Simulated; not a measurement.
# Co2SmB2, r2SCAN +U: a self-consistent calculation at fixed positions

Program: an electronic-structure code (development build), plane waves with its own PAW datasets. The cell matches entry 1511006 of the Crystallography Open Database, at 1.035 times its volume per atom.

## Input

Lengths are in Å, energies in eV and positions fractional. Keys for the starting density, mixing and convergence are left out.

```yaml
crystal:
  lattice:
    - [-1.80189465, 1.80189465, 4.87012222]
    - [1.80189465, -1.80189465, 4.87012222]
    - [1.80189465, 1.80189465, -4.87012222]
  atoms:
    - { symbol: Co, position: [0.75, 0.25, 0.5], spin: 3.0 }
    - { symbol: Co, position: [0.25, 0.75, 0.5], spin: -3.0 }
    - { symbol: Sm, position: [0.0, 0.0, 0.0], spin: 5.0 }
    - { symbol: B, position: [0.375, 0.375, 0.0] }
    - { symbol: B, position: [0.625, 0.625, 0.0] }
kpoints:
  mp_grid: { grid: [5, 5, 7], shift: [0.0, 0.0, 0.5] }
magnetization:
  spin_polarized: true
scf:
  occupations: { method: cold, width: 0.2531 }
hamiltonian:
  pseudopotentials: { kind: paw }
  xc: r2scan
  hubbard:
    projectors: all-electron-ortho-atomic
    sites:
      - { species: Co, l: d, u: 7.34, j: 0.87 }
      - { species: Sm, l: f, u: 4.26, j: 0.54 }
basis:
  ecutwfc: 500
```

## Result

- Free energy: -18828.9855 eV per cell, -3765.7971 eV per atom (its zero depends on the PAW datasets)
- Energy extrapolated to zero smearing: -18828.9873 eV per cell
- Valence electrons: 56
- k-points at the start of the run: 88 (the crystal's symmetry wasn't imposed)
- Spin: collinear
- Total spin moment of the cell: about 5.6 μB

Electrons near each atom are the smooth valence density's integral over a sphere (radii in Å: Co 1.39, Sm 1.40, B 1.15). The spheres may overlap, only waves up to 11 Å⁻¹ are summed, and the values aren't ionic charges. The spin moments are the program's own, from other spheres that don't overlap.

| Atom | Electrons | Spin moment, μB |
|---|---|---|
| Co 1 | 17.05 | 1.82 |
| Co 2 | 17.05 | -1.76 |
| Sm 3 | 13.78 | 5.11 |
| B 4 | 2.77 | 0.03 |
| B 5 | 2.77 | 0.03 |

Long-wave Fourier components of the smooth valence density, as its integral over the cell times exp(-iG·r), in electrons:

| h k l | d, Å | Re | Im |
|---|---|---|---|
| 1 1 -1 | 4.870 | -17.8 | 0.00 |
| 0 1 0 | 3.380 | 7.27 | 0.01 |
| 1 0 -1 | 3.380 | 7.28 | 0.00 |
| 0 1 -1 | 3.380 | 7.28 | 0.00 |
| 1 0 0 | 3.380 | 7.27 | -0.01 |
| 1 -1 0 | 2.548 | -13.8 | 0.00 |
| 0 0 1 | 2.548 | -13.8 | 0.00 |
| 2 2 -2 | 2.435 | 27.1 | 0.00 |
| 1 2 -2 | 2.412 | 7.90 | -0.01 |
| 1 2 -1 | 2.412 | 7.89 | 0.01 |
| 2 1 -2 | 2.412 | 7.90 | 0.01 |
| 2 1 -1 | 2.412 | 7.89 | -0.01 |
| 0 2 -1 | 2.258 | 27.2 | 0.00 |
| 1 1 0 | 2.258 | 27.2 | 0.00 |

This state isn't known to be the ground state. An open f shell has many self-consistent states, and a run often ends in a higher one.
